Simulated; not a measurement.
# F6Na2Ni2, a composed functional: a self-consistent calculation at fixed positions

Program: an electronic-structure code (development build), plane waves with its own PAW datasets. The cell matches entry 1562977 of the Crystallography Open Database, at 1.025 times its volume per atom.

## Input

Lengths are in Å, energies in eV and positions fractional. Keys for the starting density, mixing and convergence are left out.

```yaml
crystal:
  lattice:
    - [1.52532218, 5.06983978, 0.0]
    - [1.52532218, -5.06983978, 0.0]
    - [0.0, 0.0, -7.46155972]
  atoms:
    - { symbol: F, position: [0.9251, 0.0749, 0.75] }
    - { symbol: F, position: [0.0749, 0.9251, 0.25] }
    - { symbol: F, position: [0.6245, 0.3755, 0.9431] }
    - { symbol: F, position: [0.3755, 0.6245, 0.4431] }
    - { symbol: F, position: [0.3755, 0.6245, 0.0569] }
    - { symbol: F, position: [0.6245, 0.3755, 0.5569] }
    - { symbol: Na, position: [0.2558, 0.7442, 0.75] }
    - { symbol: Na, position: [0.7442, 0.2558, 0.25] }
    - { symbol: Ni, position: [0.0, 0.0, 0.0] }
    - { symbol: Ni, position: [0.0, 0.0, 0.5] }
kpoints:
  mp_grid: { grid: [6, 6, 3], shift: [0.0, 0.0, 0.5] }
magnetization:
  spin_polarized: false
scf:
  occupations: { method: fermi_dirac }
  lower_state_search: "off"
hamiltonian:
  pseudopotentials: { kind: paw }
  xc:
    exchange: { pbe: { weight: 1.0, kappa: 1.007, mu: 0.1309 } }
    correlation: lda
basis:
  ecutwfc: 420
```

## Result

- Free energy: -19502.4371 eV per cell, -1950.2437 eV per atom (its zero depends on the PAW datasets)
- Energy extrapolated to zero smearing: -19502.2547 eV per cell
- Valence electrons: 96
- k-points at the start of the run: 26
- Spin: not polarised

Electrons near each atom are the smooth valence density's integral over a sphere (radii in Å: F 0.96, Na 1.40, Ni 1.38). The spheres may overlap, only waves up to 11 Å⁻¹ are summed, and the values aren't ionic charges.

| Atom | Electrons |
|---|---|
| F 1 | 6.73 |
| F 2 | 6.73 |
| F 3 | 6.72 |
| F 4 | 6.72 |
| F 5 | 6.72 |
| F 6 | 6.72 |
| Na 7 | 8.31 |
| Na 8 | 8.31 |
| Ni 9 | 17.70 |
| Ni 10 | 17.70 |

Long-wave Fourier components of the smooth valence density, as its integral over the cell times exp(-iG·r), in electrons:

| h k l | d, Å | Re | Im |
|---|---|---|---|
| 1 -1 0 | 5.070 | 24.1 | 0.00 |
| 1 -1 1 | 4.193 | -2.46 | 0.00 |
| 1 -1 -1 | 4.193 | 2.46 | 0.00 |
| 0 0 2 | 3.731 | 21.0 | 0.00 |
| 1 -1 2 | 3.005 | 33.8 | 0.00 |
| 1 -1 -2 | 3.005 | 33.8 | 0.00 |
| 0 1 0 | 2.921 | 20.4 | 0.00 |
| 1 0 0 | 2.921 | 20.4 | 0.00 |
| 0 1 1 | 2.720 | -2.93 | 0.00 |
| 0 1 -1 | 2.720 | 2.93 | 0.00 |
| 1 0 1 | 2.720 | 2.93 | 0.00 |
| 1 0 -1 | 2.720 | -2.93 | 0.00 |
| 2 -2 0 | 2.535 | 14.1 | 0.00 |
| 2 -2 1 | 2.400 | -7.16 | 0.00 |

This state isn't known to be the ground state.
